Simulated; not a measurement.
# GeS4SrLi2, PBE: a self-consistent calculation at fixed positions

Program: an electronic-structure code (development build), plane waves with its own PAW datasets. The cell is strained, with displaced atoms. It was generated, and needn't be a real material.

## Input

Lengths are in Å, energies in eV and positions fractional. Keys for the starting density, mixing and convergence are left out.

```yaml
crystal:
  lattice:
    - [-3.336012, 3.377838, 3.985537]
    - [3.348969, -3.333213, 3.958809]
    - [3.312436, 3.309637, -3.947873]
  atoms:
    - { symbol: Ge, position: [0.536255, 0.531778, 0.084662] }
    - { symbol: S, position: [0.155692, 0.54628, 0.992175] }
    - { symbol: S, position: [0.47081, 0.525192, 0.674716] }
    - { symbol: S, position: [0.545636, 0.183379, 0.020257] }
    - { symbol: S, position: [0.840147, 0.886878, 0.347062] }
    - { symbol: Sr, position: [0.089948, 0.040031, 0.028761] }
    - { symbol: Li, position: [0.744193, 0.268727, 0.525118] }
    - { symbol: Li, position: [0.271111, 0.734188, 0.489499] }
kpoints:
  mp_grid: { grid: [4, 4, 4], shift: [0.0, 0.5, 0.5] }
magnetization:
  spin_polarized: false
scf:
  occupations: { method: fermi_dirac }
  lower_state_search: "off"
hamiltonian:
  pseudopotentials: { kind: paw }
  xc: pbe
basis:
  ecutwfc: 420
```

## Result

- Free energy: -11865.0013 eV per cell, -1483.1252 eV per atom (its zero depends on the PAW datasets)
- Energy extrapolated to zero smearing: -11865.0013 eV per cell
- Valence electrons: 54
- k-points at the start of the run: 32
- Spin: not polarised

Electrons near each atom are the smooth valence density's integral over a sphere (radii in Å: Ge 1.40, S 1.32, Sr 1.40, Li 1.40). The spheres may overlap, only waves up to 11 Å⁻¹ are summed, and the values aren't ionic charges.

| Atom | Electrons |
|---|---|
| Ge 1 | 13.78 |
| S 2 | 5.42 |
| S 3 | 5.36 |
| S 4 | 5.56 |
| S 5 | 5.55 |
| Sr 6 | 7.97 |
| Li 7 | 2.68 |
| Li 8 | 2.75 |

Long-wave Fourier components of the smooth valence density, as its integral over the cell times exp(-iG·r), in electrons:

| h k l | d, Å | Re | Im |
|---|---|---|---|
| 1 0 0 | 5.144 | -9.89 | -0.67 |
| 0 1 0 | 5.113 | -8.94 | 1.41 |
| 1 0 -1 | 5.096 | -9.22 | -5.20 |
| 0 1 -1 | 5.088 | -7.78 | -1.85 |
| 1 -1 0 | 4.736 | 15.9 | -0.03 |
| 0 0 1 | 4.703 | 16.4 | -6.90 |
| 1 1 -1 | 3.972 | 4.93 | -1.16 |
| 1 -1 1 | 3.344 | 8.74 | -9.21 |
| 1 -1 -1 | 3.331 | 10.7 | 2.37 |
| 2 0 -1 | 3.052 | 15.6 | -12.1 |
| 1 1 0 | 3.050 | 16.9 | 0.61 |
| 0 2 -1 | 3.035 | 13.8 | -7.20 |
| 1 1 -2 | 3.019 | 15.0 | 10.6 |
| 2 -1 0 | 2.812 | -4.44 | 3.83 |

This state isn't known to be the ground state.
